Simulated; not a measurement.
# DyNi3Si2, a composed functional: a self-consistent calculation at fixed positions

Program: an electronic-structure code (development build), plane waves with its own PAW datasets. The cell is a known structure type with other elements put in, at an estimated volume. It was generated, and needn't be a real material.

## Input

Lengths are in Å, energies in eV and positions fractional. Keys for the starting density, mixing and convergence are left out.

```yaml
crystal:
  lattice:
    - [5.71780013, 0.0, 0.0]
    - [-2.85890056, 4.95176561, 0.0]
    - [0.0, 0.0, 3.09070299]
  atoms:
    - { symbol: Dy, position: [0.0, 0.0, 0.0], spin: 3.5 }
    - { symbol: Ni, position: [0.5, 0.0, 0.5], spin: 1.4 }
    - { symbol: Ni, position: [0.5, 0.5, 0.5], spin: 1.4 }
    - { symbol: Ni, position: [0.0, 0.5, 0.5], spin: 1.4 }
    - { symbol: Si, position: [0.3333, 0.6667, 0.0] }
    - { symbol: Si, position: [0.6666, 0.3333, 0.0] }
  symmetry: { detect: false, time_reversal: true }
kpoints:
  mp_grid: { grid: [2, 2, 4], shift: [0, 0, 0] }
magnetization:
  spin_polarized: true
scf:
  occupations: { method: fermi_dirac }
hamiltonian:
  pseudopotentials: { kind: paw }
  xc:
    exchange: pbe
    correlation: pbe
    exx: { coeff: 0.349, omega: 0.264 }
basis:
  ecutwfc: 420
```

## Result

The hybrid ran on the mesh above. Its free energy and density were then corrected to a 4×4×6 mesh, by adding the change that a PBE run showed between the two meshes.

- Free energy: -29394.3799 eV per cell, -4899.0633 eV per atom (its zero depends on the PAW datasets)
- Valence electrons: 82
- k-points at the start of the run: 12
- Spin: collinear
- Total spin moment of the cell: about 5.5 μB

Electrons near each atom are the smooth valence density's integral over a sphere (radii in Å: Dy 1.40, Ni 1.38, Si 1.40). The spheres may overlap, only waves up to 11 Å⁻¹ are summed, and the values aren't ionic charges. The spin moments are the program's own, from other spheres that don't overlap.

| Atom | Electrons | Spin moment, μB |
|---|---|---|
| Dy 1 | 17.63 | 5.22 |
| Ni 2 | 18.14 | 0.03 |
| Ni 3 | 18.14 | 0.01 |
| Ni 4 | 18.14 | 0.01 |
| Si 5 | 3.88 | 0.00 |
| Si 6 | 3.88 | 0.00 |

Long-wave Fourier components of the smooth valence density, as the integral over the cell of the density times exp(-iG·r), in electrons:

| h k l | d, Å | Re | Im |
|---|---|---|---|
| 0 1 0 | 4.952 | -2.44 | 0.00 |
| 1 -1 0 | 4.952 | -2.44 | 0.00 |
| 1 0 0 | 4.952 | -2.44 | 0.00 |
| 0 0 1 | 3.091 | -26.8 | 0.00 |
| 1 -2 0 | 2.859 | 0.34 | 0.00 |
| 1 1 0 | 2.859 | 0.34 | 0.00 |
| 2 -1 0 | 2.859 | 0.34 | 0.00 |
| 0 1 1 | 2.622 | 23.3 | 0.00 |
| 0 1 -1 | 2.622 | 23.3 | 0.00 |
| 1 -1 1 | 2.622 | 23.3 | 0.00 |
| 1 -1 -1 | 2.622 | 23.3 | 0.00 |
| 1 0 1 | 2.622 | 23.3 | 0.00 |
| 1 0 -1 | 2.622 | 23.3 | 0.00 |
| 0 2 0 | 2.476 | 47.1 | 0.00 |

This state isn't known to be the ground state. The atoms' spin moments are those before the correction to the finer mesh. A hybrid can settle in a wrong state on a partly filled d or f shell, so these values are doubtful.
